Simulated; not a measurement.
# SiCs2F6, r2SCAN: a self-consistent calculation at fixed positions

Program: an electronic-structure code (development build), plane waves with its own PAW datasets. The cell is strained, with displaced atoms. It was generated, and needn't be a real material.

## Input

Lengths are in Å, energies in eV and positions fractional. Keys for the starting density, mixing and convergence are left out.

```yaml
crystal:
  lattice:
    - [-0.006329, 4.37738, 4.388814]
    - [4.392063, -0.002787, 4.385272]
    - [4.388774, 4.370549, 0.000502]
  atoms:
    - { symbol: Si, position: [0.002036, 0.990506, 0.007503] }
    - { symbol: Cs, position: [0.241681, 0.251907, 0.24639] }
    - { symbol: Cs, position: [0.750296, 0.751891, 0.753023] }
    - { symbol: F, position: [0.791632, 0.210655, 0.221892] }
    - { symbol: F, position: [0.219301, 0.788724, 0.193878] }
    - { symbol: F, position: [0.217277, 0.788323, 0.787645] }
    - { symbol: F, position: [0.787725, 0.214157, 0.786697] }
    - { symbol: F, position: [0.195744, 0.212086, 0.791079] }
    - { symbol: F, position: [0.802393, 0.79095, 0.206639] }
kpoints:
  mp_grid: { grid: [4, 4, 4], shift: [0.0, 0.5, 0.5] }
magnetization:
  spin_polarized: false
scf:
  occupations: { method: fermi_dirac }
  lower_state_search: "off"
hamiltonian:
  pseudopotentials: { kind: paw }
  xc: r2scan
basis:
  ecutwfc: 500
```

## Result

- Free energy: -16881.5340 eV per cell, -1875.7260 eV per atom (its zero depends on the PAW datasets)
- Energy extrapolated to zero smearing: -16881.5340 eV per cell
- Valence electrons: 64
- k-points at the start of the run: 32
- Spin: not polarised

Electrons near each atom are the smooth valence density's integral over a sphere (radii in Å: Si 1.40, Cs 1.40, F 0.96). The spheres may overlap, only waves up to 11 Å⁻¹ are summed, and the values aren't ionic charges.

| Atom | Electrons |
|---|---|
| Si 1 | 5.22 |
| Cs 2 | 6.70 |
| Cs 3 | 6.70 |
| F 4 | 6.72 |
| F 5 | 6.77 |
| F 6 | 6.74 |
| F 7 | 6.72 |
| F 8 | 6.75 |
| F 9 | 6.77 |

Long-wave Fourier components of the smooth valence density, as the integral over the cell of the density times exp(-iG·r), in electrons:

| h k l | d, Å | Re | Im |
|---|---|---|---|
| 1 0 0 | 5.070 | 12.5 | -0.14 |
| 0 1 0 | 5.065 | 11.5 | 0.01 |
| 1 1 1 | 5.060 | 11.9 | -0.05 |
| 0 0 1 | 5.059 | 12.2 | 0.13 |
| 0 1 1 | 4.394 | 5.26 | 1.06 |
| 1 1 0 | 4.387 | 6.20 | -0.73 |
| 1 0 1 | 4.375 | 5.64 | -1.38 |
| 1 0 -1 | 3.105 | -0.99 | -0.77 |
| 1 -1 0 | 3.104 | -1.66 | 0.77 |
| 1 2 1 | 3.103 | -1.05 | 0.88 |
| 2 1 1 | 3.099 | -0.40 | -0.85 |
| 1 1 2 | 3.097 | -1.23 | 0.19 |
| 0 1 -1 | 3.096 | -1.00 | 1.22 |
| 1 -1 -1 | 2.650 | -0.89 | -0.11 |

This state isn't known to be the ground state.
